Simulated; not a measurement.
# Ir6Si6Sm3, r2SCAN: a self-consistent calculation at fixed positions

Program: an electronic-structure code (development build), plane waves with its own PAW datasets. The cell is a slab in vacuum. It was generated, and needn't be a real material.

## Input

Lengths are in Å, energies in eV and positions fractional. Keys for the starting density, mixing and convergence are left out.

```yaml
crystal:
  lattice:
    - [5.668655, 0.0, 0.0]
    - [-0.070847, -5.957561, 0.0]
    - [0.0, 0.0, 23.29665382]
  atoms:
    - { symbol: Ir, position: [0.47981, 0.374128, 0.39513528] }
    - { symbol: Ir, position: [0.021731, 0.159076, 0.49649768] }
    - { symbol: Ir, position: [0.492424, 0.916394, 0.6087767] }
    - { symbol: Ir, position: [0.013146, 0.357089, 0.40215241] }
    - { symbol: Ir, position: [0.482549, 0.171047, 0.50655892] }
    - { symbol: Ir, position: [0.051299, 0.927128, 0.61449239] }
    - { symbol: Si, position: [0.775884, 0.706977, 0.36485927] }
    - { symbol: Si, position: [0.290968, 0.480124, 0.47634119] }
    - { symbol: Si, position: [0.754411, 0.241323, 0.58722164] }
    - { symbol: Si, position: [0.74543, 0.074573, 0.42175668] }
    - { symbol: Si, position: [0.251793, 0.840878, 0.53091251] }
    - { symbol: Si, position: [0.784224, 0.598037, 0.63514074] }
    - { symbol: Sm, position: [0.235505, 0.86733, 0.39761469] }
    - { symbol: Sm, position: [0.731224, 0.648819, 0.50256925] }
    - { symbol: Sm, position: [0.258798, 0.440697, 0.61782301] }
kpoints:
  mp_grid: { grid: [3, 3, 1], shift: [0.5, 0.5, 0.0] }
magnetization:
  spin_polarized: false
scf:
  occupations: { method: cold, width: 0.1805 }
hamiltonian:
  pseudopotentials: { kind: paw }
  xc: r2scan
efield:
  axis: 3
  dipole_correction: true
basis:
  ecutwfc: 500
```

## Result

- Free energy: -100290.8242 eV per cell, -6686.0549 eV per atom (its zero depends on the PAW datasets)
- Energy extrapolated to zero smearing: -100290.9012 eV per cell
- Valence electrons: 174
- k-points at the start of the run: 5
- Spin: not polarised

Electrons near each atom are the smooth valence density's integral over a sphere (radii in Å: Ir 1.40, Si 1.40, Sm 1.40). The spheres may overlap, only waves up to 11 Å⁻¹ are summed, and the values aren't ionic charges.

| Atom | Electrons |
|---|---|
| Ir 1 | 16.06 |
| Ir 2 | 16.27 |
| Ir 3 | 16.11 |
| Ir 4 | 16.17 |
| Ir 5 | 16.31 |
| Ir 6 | 16.05 |
| Si 7 | 3.16 |
| Si 8 | 4.29 |
| Si 9 | 3.61 |
| Si 10 | 3.93 |
| Si 11 | 4.13 |
| Si 12 | 3.37 |
| Sm 13 | 13.71 |
| Sm 14 | 13.73 |
| Sm 15 | 13.69 |

Long-wave Fourier components of the smooth valence density, as its integral over the cell times exp(-iG·r), in electrons:

| h k l | d, Å | Re | Im |
|---|---|---|---|
| 0 0 1 | 23.297 | -146 | 3.83 |
| 0 0 2 | 11.648 | 78.2 | -3.18 |
| 0 0 3 | 7.766 | -5.87 | -2.52 |
| 0 1 0 | 5.958 | 8.37 | -15.4 |
| 0 0 4 | 5.824 | -37.4 | 9.37 |
| 0 1 1 | 5.772 | -19.9 | 29.2 |
| 0 1 -1 | 5.772 | 3.46 | 2.69 |
| 1 0 0 | 5.668 | -1.45 | -19.1 |
| 1 0 1 | 5.508 | 4.06 | 12.3 |
| 1 0 -1 | 5.508 | -0.78 | 15.2 |
| 0 1 2 | 5.304 | 25.8 | -37.5 |
| 0 1 -2 | 5.304 | -10.9 | 4.23 |
| 1 0 2 | 5.097 | -4.46 | 3.17 |
| 1 0 -2 | 5.097 | 0.51 | -3.59 |

This state isn't known to be the ground state.
